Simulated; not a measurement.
# Ag2Yb2, PBE +U: a self-consistent calculation at fixed positions

Program: an electronic-structure code (development build), plane waves with its own PAW datasets. The cell is strained, with displaced atoms. It was generated, and needn't be a real material.

## Input

Lengths are in Å, energies in eV and positions fractional. Keys for the starting density, mixing and convergence are left out.

```yaml
crystal:
  lattice:
    - [7.557571, 0.130153, -0.11168]
    - [0.065076, 3.675205, -0.005396]
    - [-0.05584, -0.005396, 3.692217]
  atoms:
    - { symbol: Ag, position: [0.96987, 0.018063, 0.970728] }
    - { symbol: Ag, position: [0.463726, 0.999328, 0.045239] }
    - { symbol: Yb, position: [0.224408, 0.485469, 0.482277] }
    - { symbol: Yb, position: [0.714234, 0.424511, 0.551648] }
kpoints:
  mp_grid: { grid: [3, 5, 5], shift: [0.0, 0.5, 0.5] }
magnetization:
  spin_polarized: true
scf:
  occupations: { method: fermi_dirac }
hamiltonian:
  pseudopotentials: { kind: paw }
  xc: pbe
  hubbard:
    projectors: all-electron-ortho-atomic
    sites: [{ species: Yb, l: f, u_eff: 6.47 }]
basis:
  ecutwfc: 420
```

## Result

- Free energy: -42771.5579 eV per cell, -10692.8895 eV per atom (its zero depends on the PAW datasets)
- Energy extrapolated to zero smearing: -42771.5286 eV per cell
- Valence electrons: 86
- k-points at the start of the run: 38
- Spin: collinear, with every site's spin moment under 0.01 μB

Electrons near each atom are the smooth valence density's integral over a sphere (radii in Å: Ag 1.40, Yb 1.40). The spheres may overlap, only waves up to 11 Å⁻¹ are summed, and the values aren't ionic charges.

| Atom | Electrons |
|---|---|
| Ag 1 | 18.04 |
| Ag 2 | 18.06 |
| Yb 3 | 22.10 |
| Yb 4 | 22.11 |

Long-wave Fourier components of the smooth valence density, as its integral over the cell times exp(-iG·r), in electrons:

| h k l | d, Å | Re | Im |
|---|---|---|---|
| 1 0 0 | 7.551 | -1.25 | -0.94 |
| 2 0 0 | 3.776 | -7.67 | -2.11 |
| 0 0 1 | 3.691 | -7.68 | 2.41 |
| 0 1 0 | 3.674 | -5.93 | -11.6 |
| 1 0 -1 | 3.356 | 10.0 | -4.06 |
| 1 1 0 | 3.350 | 7.23 | 1.46 |
| 1 0 1 | 3.278 | -7.29 | 5.13 |
| 1 -1 0 | 3.259 | -5.74 | 1.52 |
| 2 1 0 | 2.680 | 44.8 | 26.6 |
| 2 0 -1 | 2.680 | 45.9 | 24.0 |
| 0 1 -1 | 2.607 | 47.1 | 10.4 |
| 0 1 1 | 2.601 | 51.7 | 2.98 |
| 2 0 1 | 2.601 | 49.2 | 16.1 |
| 2 -1 0 | 2.588 | 49.6 | 13.2 |

This state isn't known to be the ground state.
